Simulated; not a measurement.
# Y2O2, PBE: a self-consistent calculation at fixed positions

Program: an electronic-structure code (development build), plane waves with its own PAW datasets. The cell is a known structure type with other elements put in, at an estimated volume. It was generated, and needn't be a real material.

## Input

Lengths are in Å, energies in eV and positions fractional. Keys for the starting density, mixing and convergence are left out.

```yaml
crystal:
  lattice:
    - [1.795955, 3.11068, 0.0]
    - [-1.795955, 3.11068, 0.0]
    - [0.0, 0.0, 5.825455]
  atoms:
    - { symbol: "Y", position: [0.33333, 0.33334, 0.0] }
    - { symbol: "Y", position: [0.66666, 0.66667, 0.5] }
    - { symbol: O, position: [0.33333, 0.33334, 0.3785] }
    - { symbol: O, position: [0.66666, 0.66667, 0.8785] }
kpoints:
  mp_grid: { grid: [6, 6, 3], shift: [0.0, 0.0, 0.0] }
magnetization:
  spin_polarized: false
scf:
  occupations: { method: tetrahedron }
  lower_state_search: "off"
hamiltonian:
  pseudopotentials: { kind: paw }
  xc: pbe
basis:
  ecutwfc: 420
```

## Result

- Free energy: -8837.2241 eV per cell, -2209.3060 eV per atom (its zero depends on the PAW datasets)
- Valence electrons: 34
- k-points at the start of the run: 14
- Spin: not polarised

Electrons near each atom are the smooth valence density's integral over a sphere (radii in Å: Y 1.40, O 0.95). The spheres may overlap, only waves up to 11 Å⁻¹ are summed, and the values aren't ionic charges.

| Atom | Electrons |
|---|---|
| Y 1 | 9.23 |
| Y 2 | 9.23 |
| O 3 | 5.77 |
| O 4 | 5.77 |

Long-wave Fourier components of the smooth valence density, as the integral over the cell of the density times exp(-iG·r), in electrons:

| h k l | d, Å | Re | Im |
|---|---|---|---|
| 0 1 0 | 3.111 | -10.0 | 0.00 |
| 1 0 0 | 3.111 | -10.0 | 0.00 |
| 1 1 0 | 3.111 | -10.0 | 0.00 |
| 0 0 2 | 2.913 | 10.7 | 8.91 |
| 0 1 1 | 2.744 | -5.16 | -2.95 |
| 0 1 -1 | 2.744 | 5.16 | -2.95 |
| 1 0 1 | 2.744 | -5.16 | -2.95 |
| 1 0 -1 | 2.744 | 5.16 | -2.95 |
| 1 1 1 | 2.744 | 5.16 | 2.95 |
| 1 1 -1 | 2.744 | -5.16 | 2.95 |
| 0 1 2 | 2.126 | -3.43 | -3.35 |
| 0 1 -2 | 2.126 | -3.43 | 3.35 |
| 1 0 2 | 2.126 | -3.43 | -3.35 |
| 1 0 -2 | 2.126 | -3.43 | 3.35 |

This state isn't known to be the ground state.
